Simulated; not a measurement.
# K2MnSe2O6, r2SCAN +U: a self-consistent calculation at fixed positions

Program: an electronic-structure code (development build), plane waves with its own PAW datasets. The cell is disordered. It was generated, and needn't be a real material.

## Input

Lengths are in Å, energies in eV and positions fractional. Keys for the starting density, mixing and convergence are left out.

```yaml
crystal:
  lattice:
    - [4.728289, 1.105818, -1.112421]
    - [0.49421, 5.767872, 0.076305]
    - [-0.108447, -0.122666, 6.691685]
  atoms:
    - { symbol: K, position: [0.726173, 0.434662, 0.05394] }
    - { symbol: K, position: [0.394892, 0.105984, 0.678553] }
    - { symbol: Mn, position: [0.099606, 0.819328, 0.003079], spin: 4.5 }
    - { symbol: Se, position: [0.264062, 0.498967, 0.327636] }
    - { symbol: Se, position: [0.565813, 0.88846, 0.291394] }
    - { symbol: O, position: [0.972211, 0.528176, 0.529585] }
    - { symbol: O, position: [0.829202, 0.667134, 0.742165] }
    - { symbol: O, position: [0.728542, 0.343782, 0.454158] }
    - { symbol: O, position: [0.107921, 0.0076, 0.305859] }
    - { symbol: O, position: [0.512234, 0.656476, 0.552666] }
    - { symbol: O, position: [0.320676, 0.227427, 0.102336] }
kpoints:
  mp_grid: { grid: [4, 3, 3], shift: [0.0, 0.0, 0.5] }
magnetization:
  spin_polarized: true
scf:
  occupations: { method: fermi_dirac }
  lower_state_search: "off"
hamiltonian:
  pseudopotentials: { kind: paw }
  xc: r2scan
  hubbard:
    projectors: all-electron-ortho-atomic
    sites: [{ species: Mn, l: d, u_eff: 6.3 }]
total_charge: 1
basis:
  ecutwfc: 500
```

## Result

- Free energy: -21345.0825 eV per cell, -1940.4620 eV per atom (its zero depends on the PAW datasets)
- Energy extrapolated to zero smearing: -21345.0366 eV per cell
- Valence electrons: 100
- k-points at the start of the run: 19
- Spin: collinear
- Total spin moment of the cell: about 4.0 μB

Electrons near each atom are the smooth valence density's integral over a sphere (radii in Å: K 1.40, Mn 1.40, Se 1.40, O 0.95). The spheres may overlap, only waves up to 11 Å⁻¹ are summed, and the values aren't ionic charges. The spin moments are the program's own, from other spheres that don't overlap.

| Atom | Electrons | Spin moment, μB |
|---|---|---|
| K 1 | 7.91 | 0.00 |
| K 2 | 7.86 | 0.00 |
| Mn 3 | 13.60 | 4.39 |
| Se 4 | 14.88 | -0.04 |
| Se 5 | 14.66 | -0.03 |
| O 6 | 5.31 | 0.12 |
| O 7 | 5.40 | -0.22 |
| O 8 | 5.31 | -0.48 |
| O 9 | 5.41 | 0.13 |
| O 10 | 5.40 | -0.36 |
| O 11 | 5.46 | 0.01 |

Eigenvalues of the Hubbard occupation matrices (spin up; spin down):

- Mn 3 3d: 0.98 0.99 1.00 1.00 1.00; 0.01 0.01 0.02 0.04 0.06

Long-wave Fourier components of the smooth valence density, as its integral over the cell times exp(-iG·r), in electrons:

| h k l | d, Å | Re | Im |
|---|---|---|---|
| 0 0 1 | 6.477 | -7.13 | -24.5 |
| 0 1 0 | 5.510 | -6.60 | 13.1 |
| 1 0 0 | 4.600 | -5.87 | -9.56 |
| 0 1 1 | 4.353 | 10.1 | 2.29 |
| 1 0 -1 | 4.297 | 21.8 | -10.9 |
| 1 1 0 | 4.226 | -8.04 | 0.78 |
| 0 1 -1 | 4.056 | 9.34 | 3.73 |
| 1 1 -1 | 3.866 | 7.22 | 7.78 |
| 1 0 1 | 3.370 | 1.24 | 3.00 |
| 1 1 1 | 3.283 | 14.6 | 1.01 |
| 0 0 2 | 3.239 | 0.20 | 2.68 |
| 1 -1 0 | 3.095 | -3.34 | -9.38 |
| 1 -1 -1 | 3.053 | -15.4 | -21.1 |
| 1 0 -2 | 3.033 | 10.6 | 1.39 |

This state isn't known to be the ground state.
